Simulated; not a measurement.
# Bi4Al4MnCl2, r2SCAN +U: a self-consistent calculation at fixed positions

Program: an electronic-structure code (development build), plane waves with its own PAW datasets. The cell is a stack of two films. It was generated, and needn't be a real material.

## Input

Lengths are in Å, energies in eV and positions fractional. Keys for the starting density, mixing and convergence are left out.

```yaml
crystal:
  lattice:
    - [6.23762, 0.016655, 0.060987]
    - [0.01012, 3.713127, -0.084186]
    - [0.107924, -0.245169, 11.19477]
  atoms:
    - { symbol: Bi, position: [0.832636, 0.492962, 0.212761] }
    - { symbol: Bi, position: [0.809574, 0.925044, 0.539393] }
    - { symbol: Bi, position: [0.318879, 0.994823, 0.102632] }
    - { symbol: Bi, position: [0.302775, 0.444344, 0.425771] }
    - { symbol: Al, position: [0.207481, 0.44017, 0.204858] }
    - { symbol: Al, position: [0.155069, 0.97019, 0.527033] }
    - { symbol: Al, position: [0.653267, 0.958589, 0.108119] }
    - { symbol: Al, position: [0.682947, 0.468641, 0.396183] }
    - { symbol: Mn, position: [0.742408, 0.215493, 0.729871] }
    - { symbol: Cl, position: [0.430362, 0.229557, 0.875056] }
    - { symbol: Cl, position: [0.929595, 0.774429, 0.898124] }
kpoints:
  mp_grid: { grid: [3, 5, 2], shift: [0.0, 0.5, 0.5] }
magnetization:
  spin_polarized: true
scf:
  occupations: { method: fermi_dirac, width: 0.0104 }
hamiltonian:
  pseudopotentials: { kind: paw }
  xc: r2scan
  hubbard:
    projectors: all-electron-ortho-atomic
    sites: [{ species: Mn, l: d, u_eff: 6.28 }]
basis:
  ecutwfc: 500
```

## Result

- Free energy: -57863.2580 eV per cell, -5260.2962 eV per atom (its zero depends on the PAW datasets)
- Energy extrapolated to zero smearing: -57863.2580 eV per cell
- Valence electrons: 101
- k-points at the start of the run: 15
- Spin: collinear
- Total spin moment of the cell: about 5.0 μB

Electrons near each atom are the smooth valence density's integral over a sphere (radii in Å: Bi 1.40, Al 1.40, Mn 1.40, Cl 1.28). The spheres may overlap, only waves up to 11 Å⁻¹ are summed, and the values aren't ionic charges. The spin moments are the program's own, from other spheres that don't overlap.

| Atom | Electrons | Spin moment, μB |
|---|---|---|
| Bi 1 | 13.61 | 0.00 |
| Bi 2 | 13.60 | 0.00 |
| Bi 3 | 13.70 | 0.00 |
| Bi 4 | 13.53 | 0.00 |
| Al 5 | 3.24 | 0.00 |
| Al 6 | 2.94 | 0.01 |
| Al 7 | 2.84 | 0.00 |
| Al 8 | 2.80 | 0.01 |
| Mn 9 | 13.82 | 4.44 |
| Cl 10 | 6.24 | 0.00 |
| Cl 11 | 6.16 | 0.01 |

Eigenvalues of the Hubbard occupation matrices (spin up; spin down):

- Mn 9 3d: 0.99 0.99 1.00 1.00 1.00; 0.01 0.01 0.03 0.05 0.07

Long-wave Fourier components of the smooth valence density, as its integral over the cell times exp(-iG·r), in electrons:

| h k l | d, Å | Re | Im |
|---|---|---|---|
| 0 0 1 | 11.185 | -5.38 | -7.61 |
| 1 0 0 | 6.237 | 0.47 | 12.4 |
| 0 0 2 | 5.592 | 0.57 | -6.61 |
| 1 0 1 | 5.493 | -20.4 | -8.12 |
| 1 0 -1 | 5.402 | 12.4 | -7.36 |
| 1 0 2 | 4.205 | 7.18 | -21.5 |
| 1 0 -2 | 4.124 | -12.1 | -15.5 |
| 0 0 3 | 3.728 | -21.4 | -8.25 |
| 0 1 0 | 3.710 | 3.20 | -10.3 |
| 0 1 -1 | 3.570 | -2.34 | -12.9 |
| 0 1 1 | 3.476 | 13.9 | 14.0 |
| 1 0 3 | 3.228 | -18.0 | 12.8 |
| 1 1 0 | 3.197 | -1.07 | 11.3 |
| 1 -1 0 | 3.180 | -3.58 | -7.45 |

This state isn't known to be the ground state.
